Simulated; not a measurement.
# Sr2GaTaO6, LDA: a self-consistent calculation at fixed positions

Program: an electronic-structure code (development build), plane waves with its own PAW datasets. The cell is a known structure type with other elements put in, at an estimated volume, with no exact symmetry. It was generated, and needn't be a real material.

## Input

Lengths are in Å, energies in eV and positions fractional. Keys for the starting density, mixing and convergence are left out.

```yaml
crystal:
  lattice:
    - [0.04231377, 5.74638799, 0.03852139]
    - [5.68372846, 0.04231377, -0.00796218]
    - [2.86865795, 2.86707728, -3.96196879]
  atoms:
    - { symbol: Sr, position: [0.745819, 0.256496, 0.497811] }
    - { symbol: Sr, position: [0.246093, 0.76685, 0.493979] }
    - { symbol: Ga, position: [0.012523, 0.986339, 0.996244] }
    - { symbol: Ta, position: [0.497822, 0.494627, 0.003636] }
    - { symbol: O, position: [0.261772, 0.253765, 0.511627] }
    - { symbol: O, position: [0.760984, 0.760062, 0.487093] }
    - { symbol: O, position: [0.228259, 0.269995, 0.994758] }
    - { symbol: O, position: [0.275846, 0.772547, 0.998383] }
    - { symbol: O, position: [0.768735, 0.743424, 0.001393] }
    - { symbol: O, position: [0.734205, 0.243692, 0.995813] }
kpoints:
  mp_grid: { grid: [4, 4, 5], shift: [0.0, 0.5, 0.0] }
magnetization:
  spin_polarized: false
scf:
  occupations: { method: fermi_dirac }
hamiltonian:
  pseudopotentials: { kind: paw }
  xc: lda
total_charge: -2
basis:
  ecutwfc: 420
```

## Result

- Free energy: -23596.3882 eV per cell, -2359.6388 eV per atom (its zero depends on the PAW datasets)
- Energy extrapolated to zero smearing: -23596.2710 eV per cell
- Valence electrons: 84
- k-points at the start of the run: 40
- Spin: not polarised

Electrons near each atom are the smooth valence density's integral over a sphere (radii in Å: Sr 1.40, Ga 1.40, Ta 1.40, O 0.95). The spheres may overlap, only waves up to 11 Å⁻¹ are summed, and the values aren't ionic charges.

| Atom | Electrons |
|---|---|
| Sr 1 | 8.16 |
| Sr 2 | 8.16 |
| Ga 3 | 13.09 |
| Ta 4 | 12.13 |
| O 5 | 5.76 |
| O 6 | 5.74 |
| O 7 | 5.72 |
| O 8 | 5.77 |
| O 9 | 5.73 |
| O 10 | 5.75 |

Long-wave Fourier components of the smooth valence density, as its integral over the cell times exp(-iG·r), in electrons:

| h k l | d, Å | Re | Im |
|---|---|---|---|
| 1 0 0 | 4.688 | 1.18 | -0.90 |
| 0 1 1 | 4.631 | 1.98 | 1.02 |
| 1 0 1 | 4.628 | 2.11 | -0.51 |
| 0 1 0 | 4.618 | 2.03 | 0.54 |
| 1 1 1 | 4.071 | 16.6 | -0.78 |
| 1 -1 0 | 4.011 | 16.6 | -3.05 |
| 0 0 1 | 3.977 | 16.9 | -0.01 |
| 2 0 1 | 2.873 | 15.5 | -1.56 |
| 1 1 0 | 2.856 | 14.7 | 0.55 |
| 0 2 1 | 2.842 | 14.8 | 1.58 |
| 1 -1 -1 | 2.841 | 14.5 | -0.38 |
| 1 1 2 | 2.834 | 14.7 | 1.14 |
| 1 -1 1 | 2.808 | 14.3 | -0.02 |
| 2 1 1 | 2.461 | -1.56 | -0.23 |

This state isn't known to be the ground state.
